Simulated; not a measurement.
# Cr2Ge4, PBE: a self-consistent calculation at fixed positions

Program: an electronic-structure code (development build), plane waves with its own PAW datasets. The cell is a known structure type with other elements put in, then strained and with its atoms displaced. It was generated, and needn't be a real material.

## Input

Lengths are in Å, energies in eV and positions fractional. Keys for the starting density, mixing and convergence are left out.

```yaml
crystal:
  lattice:
    - [-0.006729, 4.891857, 0.153722]
    - [6.172944, -2.454227, -0.075012]
    - [2.6696, -0.178826, -5.59691]
  atoms:
    - { symbol: Cr, position: [0.820128, 0.634236, 0.644422] }
    - { symbol: Cr, position: [0.175027, 0.358696, 0.372613] }
    - { symbol: Ge, position: [0.149515, 0.286301, 0.895519] }
    - { symbol: Ge, position: [0.84314, 0.694364, 0.113006] }
    - { symbol: Ge, position: [0.528674, 0.039609, 0.753474] }
    - { symbol: Ge, position: [0.463044, 0.947317, 0.259926] }
kpoints:
  mp_grid: { grid: [4, 3, 3], shift: [0.5, 0.0, 0.5] }
magnetization:
  spin_polarized: false
scf:
  occupations: { method: fermi_dirac }
  lower_state_search: "off"
hamiltonian:
  pseudopotentials: { kind: paw }
  xc: pbe
basis:
  ecutwfc: 420
```

## Result

- Free energy: -23925.1977 eV per cell, -3987.5330 eV per atom (its zero depends on the PAW datasets)
- Energy extrapolated to zero smearing: -23924.8999 eV per cell
- Valence electrons: 84
- k-points at the start of the run: 18
- Spin: not polarised

Electrons near each atom are the smooth valence density's integral over a sphere (radii in Å: Cr 1.40, Ge 1.40). The spheres may overlap, only waves up to 11 Å⁻¹ are summed, and the values aren't ionic charges.

| Atom | Electrons |
|---|---|
| Cr 1 | 12.60 |
| Cr 2 | 12.60 |
| Ge 3 | 12.47 |
| Ge 4 | 12.47 |
| Ge 5 | 12.42 |
| Ge 6 | 12.42 |

Long-wave Fourier components of the smooth valence density, as its integral over the cell times exp(-iG·r), in electrons:

| h k l | d, Å | Re | Im |
|---|---|---|---|
| 0 0 1 | 5.589 | 2.54 | 0.37 |
| 0 1 0 | 5.568 | 0.65 | 0.19 |
| 0 1 1 | 5.228 | 12.2 | 0.42 |
| 1 0 0 | 4.514 | 0.67 | -0.13 |
| 1 -1 0 | 4.433 | 0.50 | -0.26 |
| 1 -1 -1 | 3.939 | -0.47 | -1.24 |
| 1 0 1 | 3.731 | -3.61 | 0.77 |
| 1 0 -1 | 3.327 | 10.6 | 0.76 |
| 0 1 -1 | 3.298 | -3.16 | -0.48 |
| 1 -1 1 | 3.142 | 10.0 | -0.60 |
| 1 -2 -1 | 3.114 | -0.04 | 1.18 |
| 0 1 2 | 3.087 | 14.0 | -0.42 |
| 0 2 1 | 3.076 | 6.99 | -1.58 |
| 1 1 1 | 3.059 | -3.79 | -1.07 |

This state isn't known to be the ground state.
